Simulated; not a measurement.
# Te2In4S4, r2SCAN: a self-consistent calculation at fixed positions

Program: an electronic-structure code (development build), plane waves with its own PAW datasets. The cell is a known structure type with other elements put in, then strained and with its atoms displaced. It was generated, and needn't be a real material.

## Input

Lengths are in Å, energies in eV and positions fractional. Keys for the starting density, mixing and convergence are left out.

```yaml
crystal:
  lattice:
    - [-0.089861, 6.920704, 0.112905]
    - [7.467876, -0.089861, -0.125882]
    - [3.781933, 3.332076, -5.180997]
  atoms:
    - { symbol: Te, position: [0.016037, 0.015506, 0.970037] }
    - { symbol: Te, position: [0.769281, 0.255101, 0.480785] }
    - { symbol: In, position: [0.593982, 0.413837, 0.192655] }
    - { symbol: In, position: [0.1442, 0.445878, 0.688552] }
    - { symbol: In, position: [0.217574, 0.421043, 0.173697] }
    - { symbol: In, position: [0.153058, 0.860917, 0.659215] }
    - { symbol: S, position: [0.957837, 0.678368, 0.644297] }
    - { symbol: S, position: [0.442088, 0.620736, 0.163596] }
    - { symbol: S, position: [0.388986, 0.663796, 0.679618] }
    - { symbol: S, position: [0.431085, 0.192056, 0.162168] }
kpoints:
  mp_grid: { grid: [3, 3, 4], shift: [0.0, 0.5, 0.0] }
magnetization:
  spin_polarized: false
scf:
  occupations: { method: gaussian, width: 0.1241 }
  lower_state_search: "off"
hamiltonian:
  pseudopotentials: { kind: paw }
  xc: r2scan
basis:
  ecutwfc: 500
```

## Result

- Free energy: -40054.6357 eV per cell, -4005.4636 eV per atom (its zero depends on the PAW datasets)
- Energy extrapolated to zero smearing: -40054.6357 eV per cell
- Valence electrons: 108
- k-points at the start of the run: 19
- Spin: not polarised

Electrons near each atom are the smooth valence density's integral over a sphere (radii in Å: Te 1.40, In 1.40, S 1.32). The spheres may overlap, only waves up to 11 Å⁻¹ are summed, and the values aren't ionic charges.

| Atom | Electrons |
|---|---|
| Te 1 | 14.15 |
| Te 2 | 14.21 |
| In 3 | 12.57 |
| In 4 | 11.91 |
| In 5 | 12.08 |
| In 6 | 12.16 |
| S 7 | 6.00 |
| S 8 | 6.36 |
| S 9 | 5.64 |
| S 10 | 5.68 |

Long-wave Fourier components of the smooth valence density, as its integral over the cell times exp(-iG·r), in electrons:

| h k l | d, Å | Re | Im |
|---|---|---|---|
| 0 1 1 | 6.152 | -15.7 | 13.4 |
| 0 1 0 | 5.955 | -15.4 | -13.7 |
| 1 0 0 | 5.835 | 13.2 | -15.4 |
| 1 0 1 | 5.666 | 9.67 | 17.0 |
| 0 0 1 | 5.170 | -1.24 | 0.23 |
| 1 -1 0 | 5.135 | 2.17 | 1.06 |
| 1 1 1 | 5.013 | 0.76 | -0.97 |
| 1 -1 -1 | 3.732 | 29.4 | 11.5 |
| 0 2 1 | 3.731 | 26.5 | -4.38 |
| 1 1 0 | 3.599 | 27.5 | 8.83 |
| 1 1 2 | 3.599 | 28.2 | -8.82 |
| 1 -1 1 | 3.561 | 26.3 | -7.22 |
| 2 0 1 | 3.458 | 25.2 | 0.05 |
| 1 -2 -1 | 3.202 | 6.60 | 15.7 |

This state isn't known to be the ground state.
